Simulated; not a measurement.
# In3, r2SCAN: a self-consistent calculation at fixed positions

Program: an electronic-structure code (development build), plane waves with its own PAW datasets. The cell is a crystal's, with a point defect. It was generated, and needn't be a real material.

## Input

Lengths are in Å, energies in eV and positions fractional. Keys for the starting density, mixing and convergence are left out.

```yaml
crystal:
  lattice:
    - [4.601753, 0.087309, 0.074311]
    - [0.087309, 4.615067, -0.033682]
    - [0.074311, -0.033682, 4.483057]
  atoms:
    - { symbol: In, position: [0.957511, 0.475501, 0.443816] }
    - { symbol: In, position: [0.469004, 0.963982, 0.513654] }
    - { symbol: In, position: [0.541785, 0.562917, 0.951334] }
kpoints:
  mp_grid: { grid: [4, 4, 4], shift: [0.5, 0.0, 0.0] }
magnetization:
  spin_polarized: false
scf:
  occupations: { method: gaussian, width: 0.094 }
  lower_state_search: "off"
hamiltonian:
  pseudopotentials: { kind: paw }
  xc: r2scan
basis:
  ecutwfc: 500
```

## Result

- Free energy: -16834.7825 eV per cell, -5611.5942 eV per atom (its zero depends on the PAW datasets)
- Energy extrapolated to zero smearing: -16834.7770 eV per cell
- Valence electrons: 39
- k-points at the start of the run: 32
- Spin: not polarised

Electrons near each atom are the smooth valence density's integral over a sphere (radii in Å: In 1.40). The spheres may overlap, only waves up to 11 Å⁻¹ are summed, and the values aren't ionic charges.

| Atom | Electrons |
|---|---|
| In 1 | 11.36 |
| In 2 | 11.39 |
| In 3 | 11.43 |

Long-wave Fourier components of the smooth valence density, as its integral over the cell times exp(-iG·r), in electrons:

| h k l | d, Å | Re | Im |
|---|---|---|---|
| 0 1 0 | 4.612 | -9.35 | 4.55 |
| 1 0 0 | 4.597 | -9.78 | 3.28 |
| 0 0 1 | 4.481 | -9.66 | 0.40 |
| 1 1 0 | 3.320 | -8.43 | -11.7 |
| 1 0 1 | 3.263 | -6.59 | -4.17 |
| 0 1 -1 | 3.239 | -5.88 | 1.12 |
| 1 -1 0 | 3.196 | -7.92 | 0.41 |
| 0 1 1 | 3.189 | -8.81 | 3.46 |
| 1 0 -1 | 3.157 | -6.86 | 7.09 |
| 1 1 1 | 2.684 | 17.6 | 4.63 |
| 1 1 -1 | 2.652 | 16.4 | -1.79 |
| 1 -1 1 | 2.644 | 18.6 | 5.04 |
| 1 -1 -1 | 2.561 | 19.1 | -2.28 |
| 0 2 0 | 2.306 | 14.6 | 0.15 |

This state isn't known to be the ground state.
